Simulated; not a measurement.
# CdF2, PBEsol: a self-consistent calculation at fixed positions

Program: an electronic-structure code (development build), plane waves with its own PAW datasets. The cell matches entry 9009006 of the Crystallography Open Database, at 1.037 times its volume per atom.

## Input

Lengths are in Å, energies in eV and positions fractional. Keys for the starting density, mixing and convergence are left out.

```yaml
crystal:
  lattice:
    - [0.0, 2.726576, 2.726576]
    - [2.726576, 0.0, 2.726576]
    - [2.726576, 2.726576, 0.0]
  atoms:
    - { symbol: Cd, position: [0.0, 0.0, 0.0] }
    - { symbol: F, position: [0.25, 0.25, 0.25] }
    - { symbol: F, position: [0.75, 0.75, 0.75] }
kpoints:
  mp_grid: { grid: [6, 6, 6], shift: [0.0, 0.0, 0.0] }
magnetization:
  spin_polarized: false
scf:
  occupations: { method: fermi_dirac }
  lower_state_search: "off"
hamiltonian:
  pseudopotentials: { kind: paw }
  xc: pbesol
basis:
  ecutwfc: 420
```

## Result

- Free energy: -9785.8453 eV per cell, -3261.9484 eV per atom (its zero depends on the PAW datasets)
- Energy extrapolated to zero smearing: -9785.8453 eV per cell
- Valence electrons: 34
- k-points at the start of the run: 16
- Spin: not polarised

Electrons near each atom are the smooth valence density's integral over a sphere (radii in Å: Cd 1.40, F 0.96). The spheres may overlap, only waves up to 11 Å⁻¹ are summed, and the values aren't ionic charges.

| Atom | Electrons |
|---|---|
| Cd 1 | 18.49 |
| F 2 | 6.67 |
| F 3 | 6.67 |

Long-wave Fourier components of the smooth valence density, as its integral over the cell times exp(-iG·r), in electrons:

| h k l | d, Å | Re | Im |
|---|---|---|---|
| 0 0 1 | 3.148 | 13.8 | 0.00 |
| 0 1 0 | 3.148 | 13.8 | 0.00 |
| 1 0 0 | 3.148 | 13.8 | 0.00 |
| 1 1 1 | 3.148 | 13.8 | 0.00 |
| 0 1 1 | 2.727 | 2.20 | 0.00 |
| 1 0 1 | 2.727 | 2.20 | 0.00 |
| 1 1 0 | 2.727 | 2.20 | 0.00 |
| 0 1 -1 | 1.928 | 16.5 | 0.00 |
| 1 0 -1 | 1.928 | 16.5 | 0.00 |
| 1 1 2 | 1.928 | 16.5 | 0.00 |
| 1 2 1 | 1.928 | 16.5 | 0.00 |
| 1 -1 0 | 1.928 | 16.5 | 0.00 |
| 2 1 1 | 1.928 | 16.5 | 0.00 |
| 0 1 2 | 1.644 | 7.04 | 0.00 |

This state isn't known to be the ground state.
